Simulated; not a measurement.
# NRu2, PBE with spin-orbit coupling: a self-consistent calculation at fixed positions

Program: an electronic-structure code (development build), plane waves with its own PAW datasets. The cell is a known structure type with other elements put in, then strained and with its atoms displaced. It was generated, and needn't be a real material.

## Input

Lengths are in Å, energies in eV and positions fractional. Keys for the starting density, mixing and convergence are left out.

```yaml
crystal:
  lattice:
    - [0.002066, 2.529763, 2.515613]
    - [2.492713, 0.010001, 2.507678]
    - [2.480033, 2.509149, 0.02268]
  atoms:
    - { symbol: "N", position: [0.012603, 0.052147, 0.947841] }
    - { symbol: Ru, position: [0.255748, 0.239371, 0.233757], spin: 2, spin_axis: [0.70295, 0.71121, 0.00643] }
    - { symbol: Ru, position: [0.709459, 0.725988, 0.835838], spin: 2, spin_axis: [0.70295, 0.71121, 0.00643] }
kpoints:
  mp_grid: { grid: [6, 6, 6], shift: [0.0, 0.0, 0.5] }
magnetization:
  noncollinear: true
  spin_orbit: true
scf:
  occupations: { method: fermi_dirac }
hamiltonian:
  pseudopotentials: { kind: paw_fr }
  xc: pbe
basis:
  ecutwfc: 420
```

## Result

- Free energy: -12140.2142 eV per cell, -4046.7381 eV per atom (its zero depends on the PAW datasets)
- Energy extrapolated to zero smearing: -12140.1702 eV per cell
- Valence electrons: 37
- k-points at the start of the run: 216
- Spin: spinor wavefunctions, with every site's spin moment under 0.01 μB

Electrons near each atom are the smooth valence density's integral over a sphere (radii in Å: N 1.02, Ru 1.40). The spheres may overlap, only waves up to 11 Å⁻¹ are summed, and the values aren't ionic charges.

| Atom | Electrons |
|---|---|
| N 1 | 5.11 |
| Ru 2 | 16.04 |
| Ru 3 | 16.12 |

Long-wave Fourier components of the smooth valence density, as its integral over the cell times exp(-iG·r), in electrons:

| h k l | d, Å | Re | Im |
|---|---|---|---|
| 1 1 1 | 2.900 | 0.67 | -0.25 |
| 1 0 0 | 2.897 | 0.45 | -0.54 |
| 0 1 0 | 2.885 | 2.20 | -1.07 |
| 0 0 1 | 2.865 | 8.72 | -0.32 |
| 1 0 1 | 2.514 | -13.0 | 2.44 |
| 1 1 0 | 2.500 | -12.8 | -4.55 |
| 0 1 1 | 2.485 | -12.4 | 1.67 |
| 2 1 1 | 1.784 | 10.9 | 0.75 |
| 1 -1 0 | 1.771 | 10.7 | 0.41 |
| 1 2 1 | 1.768 | 10.6 | 0.34 |
| 1 1 2 | 1.764 | 9.60 | -1.36 |
| 0 1 -1 | 1.762 | 9.36 | 1.80 |
| 1 0 -1 | 1.757 | 9.15 | 1.97 |
| 2 0 1 | 1.520 | 0.93 | 0.17 |

This state isn't known to be the ground state.
